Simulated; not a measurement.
# Sr2ZnCo2, a composed functional: a self-consistent calculation at fixed positions

Program: an electronic-structure code (development build), plane waves with its own PAW datasets. The cell is a known structure type with other elements put in, at an estimated volume. It was generated, and needn't be a real material.

## Input

Lengths are in Å, energies in eV and positions fractional. Keys for the starting density, mixing and convergence are left out.

```yaml
crystal:
  lattice:
    - [0.0, 3.878282, 0.0]
    - [3.878282, 0.0, 0.0]
    - [1.939141, 1.939141, -6.503524]
  atoms:
    - { symbol: Sr, position: [0.3409, 0.3409, 0.3182] }
    - { symbol: Sr, position: [0.6591, 0.6591, 0.6818] }
    - { symbol: Zn, position: [0.0, 0.0, 0.0] }
    - { symbol: Co, position: [0.1449, 0.1449, 0.7102] }
    - { symbol: Co, position: [0.8551, 0.8551, 0.2898] }
kpoints:
  mp_grid: { grid: [5, 5, 3], shift: [0.5, 0.5, 0.5] }
magnetization:
  spin_polarized: false
scf:
  occupations: { method: fermi_dirac, width: 0.0907 }
  lower_state_search: "off"
hamiltonian:
  pseudopotentials: { kind: paw }
  xc: { exchange: { rpw86: 0.8, rpbe: 0.2 }, correlation: pbesol }
basis:
  ecutwfc: 420
```

## Result

- Free energy: -20813.8694 eV per cell, -4162.7739 eV per atom (its zero depends on the PAW datasets)
- Energy extrapolated to zero smearing: -20813.7919 eV per cell
- Valence electrons: 66
- k-points at the start of the run: 24
- Spin: not polarised

Electrons near each atom are the smooth valence density's integral over a sphere (radii in Å: Sr 1.40, Zn 1.40, Co 1.39). The spheres may overlap, only waves up to 11 Å⁻¹ are summed, and the values aren't ionic charges.

| Atom | Electrons |
|---|---|
| Sr 1 | 8.35 |
| Sr 2 | 8.35 |
| Zn 3 | 12.78 |
| Co 4 | 17.27 |
| Co 5 | 17.27 |

Long-wave Fourier components of the smooth valence density, as its integral over the cell times exp(-iG·r), in electrons:

| h k l | d, Å | Re | Im |
|---|---|---|---|
| 0 0 1 | 6.503 | -3.72 | 0.00 |
| 0 1 0 | 3.717 | 20.3 | 0.00 |
| 0 1 1 | 3.717 | 20.3 | 0.00 |
| 1 0 0 | 3.717 | 20.3 | 0.00 |
| 1 0 1 | 3.717 | 20.3 | 0.00 |
| 0 0 2 | 3.252 | -21.3 | 0.00 |
| 0 1 2 | 2.891 | -5.76 | 0.00 |
| 0 1 -1 | 2.891 | -5.76 | 0.00 |
| 1 0 2 | 2.891 | -5.76 | 0.00 |
| 1 0 -1 | 2.891 | -5.76 | 0.00 |
| 1 1 1 | 2.742 | 40.3 | 0.00 |
| 1 -1 0 | 2.742 | 40.3 | 0.00 |
| 1 1 0 | 2.527 | -1.13 | 0.00 |
| 1 1 2 | 2.527 | -1.13 | 0.00 |

This state isn't known to be the ground state.
